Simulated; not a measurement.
# Fe3I, PBE: a self-consistent calculation at fixed positions

Program: an electronic-structure code (development build), plane waves with its own PAW datasets. The cell is a known structure type with other elements put in, at an estimated volume. It was generated, and needn't be a real material.

## Input

Lengths are in Å, energies in eV and positions fractional. Keys for the starting density, mixing and convergence are left out.

```yaml
crystal:
  lattice:
    - [4.242689, 0.0, 0.0]
    - [0.0, 4.242689, 0.0]
    - [0.0, 0.0, 4.242689]
  atoms:
    - { symbol: Fe, position: [0.0, 0.5, 0.5] }
    - { symbol: Fe, position: [0.5, 0.0, 0.5] }
    - { symbol: Fe, position: [0.5, 0.5, 0.0] }
    - { symbol: I, position: [0.0, 0.0, 0.0] }
kpoints:
  mp_grid: { grid: [4, 4, 4], shift: [0.0, 0.0, 0.0] }
magnetization:
  spin_polarized: false
scf:
  occupations: { method: fermi_dirac }
  lower_state_search: "off"
hamiltonian:
  pseudopotentials: { kind: paw }
  xc: pbe
basis:
  ecutwfc: 420
```

## Result

- Free energy: -20947.3706 eV per cell, -5236.8426 eV per atom (its zero depends on the PAW datasets)
- Energy extrapolated to zero smearing: -20947.1354 eV per cell
- Valence electrons: 65
- k-points at the start of the run: 10
- Spin: not polarised

Electrons near each atom are the smooth valence density's integral over a sphere (radii in Å: Fe 1.40, I 1.40). The spheres may overlap, only waves up to 11 Å⁻¹ are summed, and the values aren't ionic charges.

| Atom | Electrons |
|---|---|
| Fe 1 | 15.15 |
| Fe 2 | 15.15 |
| Fe 3 | 15.15 |
| I 4 | 14.91 |

Long-wave Fourier components of the smooth valence density, as its integral over the cell times exp(-iG·r), in electrons:

| h k l | d, Å | Re | Im |
|---|---|---|---|
| 0 0 1 | 4.243 | -0.74 | 0.00 |
| 0 1 0 | 4.243 | -0.74 | 0.00 |
| 1 0 0 | 4.243 | -0.74 | 0.00 |
| 0 1 1 | 3.000 | -1.36 | 0.00 |
| 0 1 -1 | 3.000 | -1.36 | 0.00 |
| 1 0 1 | 3.000 | -1.36 | 0.00 |
| 1 0 -1 | 3.000 | -1.36 | 0.00 |
| 1 1 0 | 3.000 | -1.36 | 0.00 |
| 1 -1 0 | 3.000 | -1.36 | 0.00 |
| 1 1 1 | 2.450 | 38.2 | 0.00 |
| 1 1 -1 | 2.450 | 38.2 | 0.00 |
| 1 -1 1 | 2.450 | 38.2 | 0.00 |
| 1 -1 -1 | 2.450 | 38.2 | 0.00 |
| 0 0 2 | 2.121 | 33.6 | 0.00 |

This state isn't known to be the ground state.
